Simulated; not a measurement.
# W, a composed functional: a self-consistent calculation at fixed positions

Program: an electronic-structure code (development build), plane waves with its own PAW datasets. The cell matches entry 1534935 of the Crystallography Open Database, at 0.976 times its volume per atom.

## Input

Lengths are in Å, energies in eV and positions fractional. Keys for the starting density, mixing and convergence are left out.

```yaml
crystal:
  lattice:
    - [0.0, 2.0137955, 2.0137955]
    - [2.0137955, 0.0, 2.0137955]
    - [2.0137955, 2.0137955, 0.0]
  atoms:
    - { symbol: W, position: [0.0, 0.0, 0.0], spin: 1.0 }
kpoints:
  mp_grid: { grid: [5, 5, 5], shift: [0, 0, 0] }
magnetization:
  spin_polarized: true
scf:
  occupations: { method: fermi_dirac }
hamiltonian:
  pseudopotentials: { kind: paw }
  xc:
    exchange: pbe
    correlation: pbe
    exx: { coeff: 0.355, omega: 0.187 }
basis:
  ecutwfc: 420
```

## Result

The hybrid ran on the mesh above. Its free energy and density were then corrected to a 8×8×8 mesh, by adding the change that a PBE run showed between the two meshes.

- Free energy: -10385.4728 eV per cell, -10385.4728 eV per atom (its zero depends on the PAW datasets)
- Valence electrons: 14
- k-points at the start of the run: 10
- Spin: collinear, with every site's spin moment under 0.01 μB

Electrons near each atom are the smooth valence density's integral over a sphere (radii in Å: W 1.40). The spheres may overlap, only waves up to 11 Å⁻¹ are summed, and the values aren't ionic charges.

| Atom | Electrons |
|---|---|
| W 1 | 12.56 |

Long-wave Fourier components of the smooth valence density, as its integral over the cell times exp(-iG·r), in electrons:

| h k l | d, Å | Re | Im |
|---|---|---|---|
| 0 0 1 | 2.325 | 5.06 | 0.00 |
| 0 1 0 | 2.325 | 5.06 | 0.00 |
| 1 0 0 | 2.325 | 5.06 | 0.00 |
| 1 1 1 | 2.325 | 5.06 | 0.00 |
| 0 1 1 | 2.014 | 3.83 | 0.00 |
| 1 0 1 | 2.014 | 3.83 | 0.00 |
| 1 1 0 | 2.014 | 3.83 | 0.00 |
| 0 1 -1 | 1.424 | 1.58 | 0.00 |
| 1 0 -1 | 1.424 | 1.58 | 0.00 |
| 1 1 2 | 1.424 | 1.58 | 0.00 |
| 1 -1 0 | 1.424 | 1.58 | 0.00 |
| 1 2 1 | 1.424 | 1.58 | 0.00 |
| 2 1 1 | 1.424 | 1.58 | 0.00 |
| 0 1 2 | 1.214 | 0.62 | 0.00 |

This state isn't known to be the ground state.
